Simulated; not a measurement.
# Te18Ti18, r2SCAN: a self-consistent calculation at fixed positions

Program: an electronic-structure code (development build), plane waves with its own PAW datasets. The cell is a slab in vacuum. It was generated, and needn't be a real material.

## Input

Lengths are in Å, energies in eV and positions fractional. Keys for the starting density, mixing and convergence are left out.

```yaml
crystal:
  lattice:
    - [6.579009, 0.0, 0.0]
    - [0.018227, -3.87794, 0.0]
    - [0.0, 0.0, 46.37901129]
  atoms:
    - { symbol: Te, position: [0.243733, 0.594711, 0.18327256] }
    - { symbol: Te, position: [0.222861, 0.121953, 0.25449122] }
    - { symbol: Te, position: [0.218277, 0.642995, 0.33178057] }
    - { symbol: Te, position: [0.188108, 0.15367, 0.40404434] }
    - { symbol: Te, position: [0.155001, 0.650885, 0.47485219] }
    - { symbol: Te, position: [0.138642, 0.200365, 0.54855106] }
    - { symbol: Te, position: [0.12116, 0.655808, 0.62024929] }
    - { symbol: Te, position: [0.105938, 0.194447, 0.69668627] }
    - { symbol: Te, position: [0.10023, 0.750663, 0.7696875] }
    - { symbol: Te, position: [0.744568, 0.106986, 0.20821406] }
    - { symbol: Te, position: [0.734866, 0.607901, 0.27878122] }
    - { symbol: Te, position: [0.706548, 0.151502, 0.35286376] }
    - { symbol: Te, position: [0.677719, 0.628384, 0.42850265] }
    - { symbol: Te, position: [0.680107, 0.146627, 0.50119984] }
    - { symbol: Te, position: [0.654207, 0.699484, 0.57542625] }
    - { symbol: Te, position: [0.63331, 0.185631, 0.65126873] }
    - { symbol: Te, position: [0.609567, 0.720927, 0.71927967] }
    - { symbol: Te, position: [0.624415, 0.262913, 0.79496289] }
    - { symbol: Ti, position: [0.999716, 0.632647, 0.22963658] }
    - { symbol: Ti, position: [0.970895, 0.094824, 0.30521756] }
    - { symbol: Ti, position: [0.955302, 0.592507, 0.37764058] }
    - { symbol: Ti, position: [0.940199, 0.119459, 0.45253658] }
    - { symbol: Ti, position: [0.894897, 0.659016, 0.52458861] }
    - { symbol: Ti, position: [0.888907, 0.141498, 0.60197297] }
    - { symbol: Ti, position: [0.893837, 0.680434, 0.67313553] }
    - { symbol: Ti, position: [0.872852, 0.213634, 0.7460508] }
    - { symbol: Ti, position: [0.833327, 0.749506, 0.81672744] }
    - { symbol: Ti, position: [0.495649, 0.549428, 0.22911447] }
    - { symbol: Ti, position: [0.455404, 0.086473, 0.30485471] }
    - { symbol: Ti, position: [0.469453, 0.640824, 0.37683073] }
    - { symbol: Ti, position: [0.43423, 0.189483, 0.45047984] }
    - { symbol: Ti, position: [0.430776, 0.699694, 0.52670327] }
    - { symbol: Ti, position: [0.394742, 0.173349, 0.60045734] }
    - { symbol: Ti, position: [0.353059, 0.666578, 0.67310024] }
    - { symbol: Ti, position: [0.351331, 0.198825, 0.74343214] }
    - { symbol: Ti, position: [0.357635, 0.729577, 0.81365998] }
kpoints:
  mp_grid: { grid: [3, 5, 1], shift: [0.0, 0.5, 0.0] }
magnetization:
  spin_polarized: false
scf:
  occupations: { method: methfessel_paxton, width: 0.013 }
  lower_state_search: "off"
hamiltonian:
  pseudopotentials: { kind: paw }
  xc: r2scan
efield:
  axis: 3
  dipole_correction: true
basis:
  ecutwfc: 500
```

## Result

- Free energy: -171001.3637 eV per cell, -4750.0379 eV per atom (its zero depends on the PAW datasets)
- Energy extrapolated to zero smearing: -171001.3636 eV per cell
- Valence electrons: 504
- k-points at the start of the run: 8
- Spin: not polarised

Electrons near each atom are the smooth valence density's integral over a sphere (radii in Å: Te 1.40, Ti 1.40). The spheres may overlap, only waves up to 11 Å⁻¹ are summed, and the values aren't ionic charges.

| Atom | Electrons |
|---|---|
| Te 1 | 14.13 |
| Te 2 | 14.37 |
| Te 3 | 14.40 |
| Te 4 | 14.36 |
| Te 5 | 14.38 |
| Te 6 | 14.31 |
| Te 7 | 14.41 |
| Te 8 | 14.46 |
| Te 9 | 14.42 |
| Te 10 | 14.30 |
| Te 11 | 14.32 |
| Te 12 | 14.39 |
| Te 13 | 14.38 |
| Te 14 | 14.42 |
| Te 15 | 14.38 |
| Te 16 | 14.34 |
| Te 17 | 14.34 |
| Te 18 | 14.42 |
| Ti 19 | 10.93 |
| Ti 20 | 10.84 |
| Ti 21 | 10.90 |
| Ti 22 | 10.99 |
| Ti 23 | 11.00 |
| Ti 24 | 10.99 |
| Ti 25 | 10.99 |
| Ti 26 | 10.92 |
| Ti 27 | 10.77 |
| Ti 28 | 10.88 |
| Ti 29 | 10.82 |
| Ti 30 | 10.89 |
| Ti 31 | 10.91 |
| Ti 32 | 10.80 |
| Ti 33 | 10.79 |
| Ti 34 | 10.86 |
| Ti 35 | 10.84 |
| Ti 36 | 10.67 |

Long-wave Fourier components of the smooth valence density, as its integral over the cell times exp(-iG·r), in electrons:

| h k l | d, Å | Re | Im |
|---|---|---|---|
| 0 0 1 | 46.379 | -212 | 6.27 |
| 0 0 2 | 23.189 | -104 | 3.64 |
| 0 0 3 | 15.460 | 5.18 | -2.91 |
| 0 0 4 | 11.595 | 54.6 | -1.54 |
| 0 0 5 | 9.276 | 38.8 | -5.05 |
| 0 0 6 | 7.730 | -3.93 | -1.07 |
| 0 0 7 | 6.626 | -33.6 | 6.30 |
| 1 0 0 | 6.579 | 5.10 | 3.72 |
| 1 0 1 | 6.514 | -15.4 | -5.47 |
| 1 0 -1 | 6.514 | 3.63 | -3.38 |
| 1 0 2 | 6.329 | -5.46 | -3.00 |
| 1 0 -2 | 6.329 | 7.58 | 8.75 |
| 1 0 3 | 6.054 | 1.22 | -1.45 |
| 1 0 -3 | 6.054 | 5.88 | -4.77 |

This state isn't known to be the ground state.
